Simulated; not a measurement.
# KScS2, PBE: a self-consistent calculation at fixed positions

Program: an electronic-structure code (development build), plane waves with its own PAW datasets. The cell is strained, with displaced atoms. It was generated, and needn't be a real material.

## Input

Lengths are in Å, energies in eV and positions fractional. Keys for the starting density, mixing and convergence are left out.

```yaml
crystal:
  lattice:
    - [3.847218, -0.010356, -0.009404]
    - [-1.932578, 3.298784, 0.034654]
    - [-0.011886, -2.130026, 7.147619]
  atoms:
    - { symbol: K, position: [0.046685, 0.968499, 0.978166] }
    - { symbol: Sc, position: [0.506511, 0.038759, 0.497039] }
    - { symbol: S, position: [0.234638, 0.434593, 0.683613] }
    - { symbol: S, position: [0.81164, 0.570202, 0.323827] }
kpoints:
  mp_grid: { grid: [6, 6, 3], shift: [0.5, 0.5, 0.0] }
magnetization:
  spin_polarized: false
scf:
  occupations: { method: fermi_dirac, width: 0.0152 }
  lower_state_search: "off"
hamiltonian:
  pseudopotentials: { kind: paw }
  xc: pbe
basis:
  ecutwfc: 420
```

## Result

- Free energy: -5484.5089 eV per cell, -1371.1272 eV per atom (its zero depends on the PAW datasets)
- Energy extrapolated to zero smearing: -5484.5089 eV per cell
- Valence electrons: 32
- k-points at the start of the run: 54
- Spin: not polarised

Electrons near each atom are the smooth valence density's integral over a sphere (radii in Å: K 1.40, Sc 1.40, S 1.32). The spheres may overlap, only waves up to 11 Å⁻¹ are summed, and the values aren't ionic charges.

| Atom | Electrons |
|---|---|
| K 1 | 7.88 |
| Sc 2 | 9.68 |
| S 3 | 5.46 |
| S 4 | 5.45 |

Long-wave Fourier components of the smooth valence density, as its integral over the cell times exp(-iG·r), in electrons:

| h k l | d, Å | Re | Im |
|---|---|---|---|
| 0 0 1 | 7.167 | -6.44 | 1.01 |
| 0 0 2 | 3.583 | 8.24 | 2.05 |
| 1 -1 0 | 3.297 | -0.62 | -4.11 |
| 1 0 0 | 3.278 | 0.00 | -1.54 |
| 0 1 -1 | 3.246 | -0.94 | 2.08 |
| 1 -1 1 | 3.169 | 5.73 | 0.52 |
| 0 1 0 | 3.165 | 6.18 | -0.48 |
| 1 0 -1 | 3.163 | 5.61 | -1.89 |
| 1 -1 -1 | 2.848 | 13.8 | -2.16 |
| 1 0 1 | 2.827 | 14.4 | -1.53 |
| 0 1 -2 | 2.785 | 14.6 | -1.83 |
| 0 1 1 | 2.638 | 1.88 | 2.61 |
| 1 0 -2 | 2.619 | 0.58 | -2.17 |
| 1 -1 2 | 2.616 | 1.45 | -2.79 |

This state isn't known to be the ground state.
